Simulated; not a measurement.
# F6MnRb2Na, r2SCAN: a self-consistent calculation at fixed positions

Program: an electronic-structure code (development build), plane waves with its own PAW datasets. The cell is a slab in vacuum. It was generated, and needn't be a real material.

## Input

Lengths are in Å, energies in eV and positions fractional. Keys for the starting density, mixing and convergence are left out.

```yaml
crystal:
  lattice:
    - [6.271736, 0.0, 0.0]
    - [-2.785793, 5.246403, 0.0]
    - [0.0, 0.0, 20.55510125]
  atoms:
    - { symbol: F, position: [0.460264, 0.067122, 0.58647735] }
    - { symbol: F, position: [0.046614, 0.335615, 0.47750421] }
    - { symbol: Mn, position: [0.741861, 0.187869, 0.53356695] }
    - { symbol: Rb, position: [0.426415, 0.515151, 0.58630258] }
    - { symbol: Rb, position: [0.11083, 0.86836, 0.46279503] }
    - { symbol: F, position: [0.918344, 0.524829, 0.58197007] }
    - { symbol: F, position: [0.623342, 0.357128, 0.47250471] }
    - { symbol: F, position: [0.619885, 0.944539, 0.4765106] }
    - { symbol: F, position: [0.919415, 0.08843, 0.57689334] }
    - { symbol: Na, position: [0.447614, 0.55249, 0.41352265] }
kpoints:
  mp_grid: { grid: [3, 4, 1], shift: [0.0, 0.5, 0.0] }
magnetization:
  spin_polarized: false
scf:
  occupations: { method: fermi_dirac }
  lower_state_search: "off"
hamiltonian:
  pseudopotentials: { kind: paw }
  xc: r2scan
efield:
  axis: 3
  dipole_correction: true
  amplitude: -0.252
basis:
  ecutwfc: 500
```

## Result

- Free energy: -16813.8191 eV per cell, -1681.3819 eV per atom (its zero depends on the PAW datasets)
- Energy extrapolated to zero smearing: -16813.6172 eV per cell
- Valence electrons: 84
- k-points at the start of the run: 6
- Spin: not polarised

Electrons near each atom are the smooth valence density's integral over a sphere (radii in Å: F 0.96, Mn 1.40, Rb 1.40, Na 1.40). The spheres may overlap, only waves up to 11 Å⁻¹ are summed, and the values aren't ionic charges.

| Atom | Electrons |
|---|---|
| F 1 | 6.71 |
| F 2 | 6.71 |
| Mn 3 | 15.93 |
| Rb 4 | 7.45 |
| Rb 5 | 7.44 |
| F 6 | 6.68 |
| F 7 | 6.74 |
| F 8 | 6.80 |
| F 9 | 6.76 |
| Na 10 | 8.16 |

Long-wave Fourier components of the smooth valence density, as the integral over the cell of the density times exp(-iG·r), in electrons:

| h k l | d, Å | Re | Im |
|---|---|---|---|
| 0 0 1 | 20.555 | -77.2 | 8.33 |
| 0 0 2 | 10.278 | 59.0 | -13.6 |
| 0 0 3 | 6.852 | -34.8 | 13.9 |
| 1 0 0 | 5.539 | -6.85 | 15.2 |
| 1 0 1 | 5.348 | 1.03 | -12.8 |
| 1 0 -1 | 5.348 | 9.95 | -17.4 |
| 0 1 0 | 5.246 | -0.84 | -17.7 |
| 1 -1 0 | 5.224 | -12.5 | 9.05 |
| 0 0 4 | 5.139 | 11.3 | -9.09 |
| 0 1 1 | 5.083 | 5.32 | 20.3 |
| 0 1 -1 | 5.083 | -5.84 | 13.9 |
| 1 -1 1 | 5.063 | 13.2 | -14.2 |
| 1 -1 -1 | 5.063 | 12.3 | -2.59 |
| 1 0 2 | 4.876 | 6.18 | 10.6 |

This state isn't known to be the ground state. Spin polarisation was switched off, and a magnetic state may lie much lower.
